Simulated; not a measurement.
# SnH6K2O6, PBE: a self-consistent calculation at fixed positions

Program: an electronic-structure code (development build), plane waves with its own PAW datasets. The cell comes from a database entry, at a slightly scaled volume.

## Input

Lengths are in Å, energies in eV and positions fractional. Keys for the starting density, mixing and convergence are left out.

```yaml
crystal:
  lattice:
    - [3.278143, 1.892633, 4.280981]
    - [-3.278143, 1.892633, 4.280981]
    - [0.0, -3.785275, 4.280981]
  atoms:
    - { symbol: Sn, position: [0.0, 0.0, 0.0] }
    - { symbol: H, position: [0.23731, 0.359005, 0.797866] }
    - { symbol: H, position: [0.797866, 0.23731, 0.359005] }
    - { symbol: H, position: [0.359005, 0.797866, 0.23731] }
    - { symbol: H, position: [0.76269, 0.640995, 0.202134] }
    - { symbol: H, position: [0.202134, 0.76269, 0.640995] }
    - { symbol: H, position: [0.640995, 0.202134, 0.76269] }
    - { symbol: K, position: [0.28715, 0.28715, 0.28715] }
    - { symbol: K, position: [0.71285, 0.71285, 0.71285] }
    - { symbol: O, position: [0.296, 0.1778, 0.7986] }
    - { symbol: O, position: [0.7986, 0.296, 0.1778] }
    - { symbol: O, position: [0.1778, 0.7986, 0.296] }
    - { symbol: O, position: [0.704, 0.8222, 0.2014] }
    - { symbol: O, position: [0.2014, 0.704, 0.8222] }
    - { symbol: O, position: [0.8222, 0.2014, 0.704] }
kpoints:
  mp_grid: { grid: [4, 4, 4], shift: [0.5, 0.5, 0.5] }
magnetization:
  spin_polarized: false
scf:
  occupations: { method: fermi_dirac }
  lower_state_search: "off"
hamiltonian:
  pseudopotentials: { kind: paw }
  xc: pbe
basis:
  ecutwfc: 420
```

## Result

- Free energy: -12604.7473 eV per cell, -840.3165 eV per atom (its zero depends on the PAW datasets)
- Energy extrapolated to zero smearing: -12604.7473 eV per cell
- Valence electrons: 74
- k-points at the start of the run: 12
- Spin: not polarised

Electrons near each atom are the smooth valence density's integral over a sphere (radii in Å: Sn 1.40, H 0.66, K 1.40, O 0.95). The spheres may overlap, only waves up to 11 Å⁻¹ are summed, and the values aren't ionic charges.

| Atom | Electrons |
|---|---|
| Sn 1 | 12.74 |
| H 2 | 1.05 |
| H 3 | 1.05 |
| H 4 | 1.05 |
| H 5 | 1.05 |
| H 6 | 1.05 |
| H 7 | 1.05 |
| K 8 | 7.85 |
| K 9 | 7.85 |
| O 10 | 5.86 |
| O 11 | 5.86 |
| O 12 | 5.86 |
| O 13 | 5.86 |
| O 14 | 5.86 |
| O 15 | 5.86 |

Long-wave Fourier components of the smooth valence density, as its integral over the cell times exp(-iG·r), in electrons:

| h k l | d, Å | Re | Im |
|---|---|---|---|
| 0 0 1 | 5.193 | 12.5 | 0.00 |
| 0 1 0 | 5.193 | 12.5 | 0.00 |
| 1 0 0 | 5.193 | 12.5 | 0.00 |
| 1 1 1 | 4.281 | 10.8 | 0.00 |
| 0 1 1 | 4.254 | 8.33 | 0.00 |
| 1 1 0 | 4.254 | 8.33 | 0.00 |
| 1 0 1 | 4.254 | 8.33 | 0.00 |
| 0 1 -1 | 3.278 | 8.82 | 0.00 |
| 1 0 -1 | 3.278 | 8.82 | 0.00 |
| 1 -1 0 | 3.278 | 8.82 | 0.00 |
| 1 1 2 | 2.795 | 4.44 | 0.00 |
| 1 2 1 | 2.795 | 4.44 | 0.00 |
| 2 1 1 | 2.795 | 4.44 | 0.00 |
| 1 1 -1 | 2.772 | 5.97 | 0.00 |

This state isn't known to be the ground state.
